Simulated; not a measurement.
# Mo2Cl10, PBE with spin-orbit coupling: a self-consistent calculation at fixed positions

Program: an electronic-structure code (development build), plane waves with its own PAW datasets. The cell is strained, with displaced atoms. It was generated, and needn't be a real material.

## Input

Lengths are in Å, energies in eV and positions fractional. Keys for the starting density, mixing and convergence are left out.

```yaml
crystal:
  lattice:
    - [3.882655, -0.878805, 5.289734]
    - [-2.910672, 8.628412, -0.001785]
    - [-2.893138, -0.909146, 5.284806]
  atoms:
    - { symbol: Mo, position: [0.694667, 0.712836, 0.930282] }
    - { symbol: Mo, position: [0.270165, 0.271357, 0.075228] }
    - { symbol: Cl, position: [0.308801, 0.558001, 0.257171] }
    - { symbol: Cl, position: [0.681476, 0.436504, 0.769677] }
    - { symbol: Cl, position: [0.862787, 0.642174, 0.127361] }
    - { symbol: Cl, position: [0.133387, 0.356038, 0.875319] }
    - { symbol: Cl, position: [0.504924, 0.729139, 0.694092] }
    - { symbol: Cl, position: [0.475305, 0.259995, 0.313411] }
    - { symbol: Cl, position: [0.099311, 0.848791, 0.53597] }
    - { symbol: Cl, position: [0.944347, 0.171018, 0.450369] }
    - { symbol: Cl, position: [0.666568, 0.919937, 0.093761] }
    - { symbol: Cl, position: [0.350648, 0.064629, 0.921935] }
kpoints:
  mp_grid: { grid: [3, 2, 4], shift: [0.0, 0.0, 0.0] }
magnetization:
  noncollinear: true
  spin_orbit: true
scf:
  occupations: { method: fermi_dirac }
hamiltonian:
  pseudopotentials: { kind: paw_fr }
  xc: pbe
basis:
  ecutwfc: 420
```

## Result

- Free energy: -20717.8375 eV per cell, -1726.4865 eV per atom (its zero depends on the PAW datasets)
- Energy extrapolated to zero smearing: -20717.6429 eV per cell
- Valence electrons: 98
- k-points at the start of the run: 14
- Spin: spinor wavefunctions, with every site's spin moment under 0.01 μB

Electrons near each atom are the smooth valence density's integral over a sphere (radii in Å: Mo 1.40, Cl 1.28). The spheres may overlap, only waves up to 11 Å⁻¹ are summed, and the values aren't ionic charges.

| Atom | Electrons |
|---|---|
| Mo 1 | 12.75 |
| Mo 2 | 12.90 |
| Cl 3 | 6.20 |
| Cl 4 | 6.21 |
| Cl 5 | 6.26 |
| Cl 6 | 6.35 |
| Cl 7 | 6.20 |
| Cl 8 | 6.19 |
| Cl 9 | 6.10 |
| Cl 10 | 6.20 |
| Cl 11 | 6.26 |
| Cl 12 | 6.21 |

Long-wave Fourier components of the smooth valence density, as the integral over the cell of the density times exp(-iG·r), in electrons:

| h k l | d, Å | Re | Im |
|---|---|---|---|
| 0 1 0 | 8.520 | -7.43 | -0.34 |
| 1 -1 0 | 5.675 | 26.6 | 1.31 |
| 1 0 0 | 5.580 | -9.83 | -2.42 |
| 0 0 1 | 5.407 | 22.9 | -1.37 |
| 1 0 1 | 5.287 | -18.8 | 0.31 |
| 0 1 1 | 4.966 | -15.0 | -0.60 |
| 1 -1 1 | 4.872 | 18.9 | -0.64 |
| 0 2 0 | 4.260 | -21.6 | -1.10 |
| 0 1 -1 | 4.248 | 3.58 | 1.11 |
| 1 1 1 | 4.190 | -16.6 | 0.28 |
| 1 -2 0 | 4.169 | -2.87 | -0.50 |
| 1 1 0 | 4.057 | -19.9 | -4.20 |
| 0 2 1 | 3.665 | -11.0 | -0.26 |
| 1 -2 1 | 3.626 | 9.16 | -0.34 |

A later search on this cell and these settings reached a state 13 meV per atom lower, so the state above isn't the ground state.
